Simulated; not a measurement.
# Ag3Ca3As3, r2SCAN: a self-consistent calculation at fixed positions

Program: an electronic-structure code (development build), plane waves with its own PAW datasets. The cell is a slab in vacuum. It was generated, and needn't be a real material.

## Input

Lengths are in Å, energies in eV and positions fractional. Keys for the starting density, mixing and convergence are left out.

```yaml
crystal:
  lattice:
    - [4.26458, 0.0, 0.0]
    - [0.003203, -7.202356, 0.0]
    - [0.0, 0.0, 17.191544]
  atoms:
    - { symbol: Ag, position: [0.998677, 0.373547, 0.27023] }
    - { symbol: Ag, position: [0.988433, 0.999604, 0.181107] }
    - { symbol: Ag, position: [0.991404, 0.380006, 0.086807] }
    - { symbol: Ca, position: [0.494995, 0.037498, 0.030224] }
    - { symbol: Ca, position: [0.472566, 0.651204, 0.181639] }
    - { symbol: Ca, position: [0.508304, 0.04379, 0.328056] }
    - { symbol: As, position: [0.990823, 0.756207, 0.061256] }
    - { symbol: As, position: [0.000601, 0.747335, 0.308208] }
    - { symbol: As, position: [0.516496, 0.256519, 0.185971] }
kpoints:
  mp_grid: { grid: [4, 3, 1], shift: [0.5, 0.5, 0.0] }
magnetization:
  spin_polarized: false
scf:
  occupations: { method: fermi_dirac, width: 0.1183 }
  lower_state_search: "off"
hamiltonian:
  pseudopotentials: { kind: paw }
  xc: r2scan
basis:
  ecutwfc: 500
```

## Result

- Free energy: -42874.1670 eV per cell, -4763.7963 eV per atom (its zero depends on the PAW datasets)
- Energy extrapolated to zero smearing: -42874.1068 eV per cell
- Valence electrons: 132
- k-points at the start of the run: 6
- Spin: not polarised

Electrons near each atom are the smooth valence density's integral over a sphere (radii in Å: Ag 1.40, Ca 1.40, As 1.40). The spheres may overlap, only waves up to 11 Å⁻¹ are summed, and the values aren't ionic charges.

| Atom | Electrons |
|---|---|
| Ag 1 | 18.04 |
| Ag 2 | 18.07 |
| Ag 3 | 17.98 |
| Ca 4 | 8.36 |
| Ca 5 | 8.45 |
| Ca 6 | 8.38 |
| As 7 | 14.05 |
| As 8 | 13.98 |
| As 9 | 14.15 |

Long-wave Fourier components of the smooth valence density, as its integral over the cell times exp(-iG·r), in electrons:

| h k l | d, Å | Re | Im |
|---|---|---|---|
| 0 0 1 | 17.192 | 44.8 | -97.7 |
| 0 0 2 | 8.596 | -33.6 | -38.6 |
| 0 1 0 | 7.202 | 3.67 | -7.29 |
| 0 1 1 | 6.643 | -8.38 | -4.96 |
| 0 1 -1 | 6.643 | 9.54 | -3.11 |
| 0 0 3 | 5.731 | 0.98 | 0.62 |
| 0 1 2 | 5.521 | -8.94 | 12.3 |
| 0 1 -2 | 5.521 | 12.0 | 8.69 |
| 0 1 3 | 4.484 | 6.53 | 15.7 |
| 0 1 -3 | 4.484 | -8.41 | 14.9 |
| 0 0 4 | 4.298 | 4.88 | -21.9 |
| 1 0 0 | 4.265 | 37.3 | 2.91 |
| 1 0 1 | 4.139 | 15.2 | -26.2 |
| 1 0 -1 | 4.139 | 11.0 | 29.0 |

This state isn't known to be the ground state.
